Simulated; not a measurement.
# Mn4O4, PBE: a self-consistent calculation at fixed positions

Program: an electronic-structure code (development build), plane waves with its own PAW datasets. The cell is a slab in vacuum. It was generated, and needn't be a real material.

## Input

Lengths are in Å, energies in eV and positions fractional. Keys for the starting density, mixing and convergence are left out.

```yaml
crystal:
  lattice:
    - [3.094116, 0.0, 0.0]
    - [1.549462, -2.681267, 0.0]
    - [0.0, 0.0, 26.05041957]
  atoms:
    - { symbol: Mn, position: [0.063233, 0.098314, 0.32629033] }
    - { symbol: Mn, position: [0.427918, 0.41818, 0.42667383] }
    - { symbol: Mn, position: [0.751705, 0.728289, 0.52600916] }
    - { symbol: Mn, position: [0.067089, 0.061388, 0.62046946] }
    - { symbol: O, position: [0.761612, 0.74757, 0.37991081] }
    - { symbol: O, position: [0.137548, 0.069632, 0.47330172] }
    - { symbol: O, position: [0.420486, 0.412642, 0.5749766] }
    - { symbol: O, position: [0.712415, 0.737071, 0.67370967] }
kpoints:
  mp_grid: { grid: [7, 7, 1], shift: [0.5, 0.0, 0.0] }
magnetization:
  spin_polarized: false
scf:
  occupations: { method: fermi_dirac, width: 0.0165 }
  lower_state_search: "off"
hamiltonian:
  pseudopotentials: { kind: paw }
  xc: pbe
efield:
  axis: 3
  dipole_correction: true
  amplitude: -0.291
basis:
  ecutwfc: 420
```

## Result

- Free energy: -17854.1342 eV per cell, -2231.7668 eV per atom (its zero depends on the PAW datasets)
- Energy extrapolated to zero smearing: -17854.1196 eV per cell
- Valence electrons: 84
- k-points at the start of the run: 25
- Spin: not polarised

Electrons near each atom are the smooth valence density's integral over a sphere (radii in Å: Mn 1.40, O 0.95). The spheres may overlap, only waves up to 11 Å⁻¹ are summed, and the values aren't ionic charges.

| Atom | Electrons |
|---|---|
| Mn 1 | 13.95 |
| Mn 2 | 14.46 |
| Mn 3 | 14.32 |
| Mn 4 | 14.27 |
| O 5 | 5.58 |
| O 6 | 5.61 |
| O 7 | 5.63 |
| O 8 | 5.32 |

Long-wave Fourier components of the smooth valence density, as its integral over the cell times exp(-iG·r), in electrons:

| h k l | d, Å | Re | Im |
|---|---|---|---|
| 0 0 1 | 26.050 | -64.1 | -4.23 |
| 0 0 2 | 13.025 | 21.1 | 2.58 |
| 0 0 3 | 8.684 | 11.5 | 3.07 |
| 0 0 4 | 6.513 | -15.7 | -5.34 |
| 0 0 5 | 5.210 | 2.17 | 0.66 |
| 0 0 6 | 4.342 | 7.10 | 5.89 |
| 0 0 7 | 3.721 | -2.78 | -5.81 |
| 0 0 8 | 3.256 | -6.08 | -3.55 |
| 0 0 9 | 2.894 | 6.96 | 15.9 |
| 0 1 0 | 2.681 | 6.77 | -0.12 |
| 1 1 0 | 2.681 | 2.85 | -9.73 |
| 1 0 0 | 2.679 | 7.39 | 0.69 |
| 0 1 1 | 2.667 | -7.76 | -0.92 |
| 0 1 -1 | 2.667 | 4.61 | -1.51 |

This state isn't known to be the ground state.
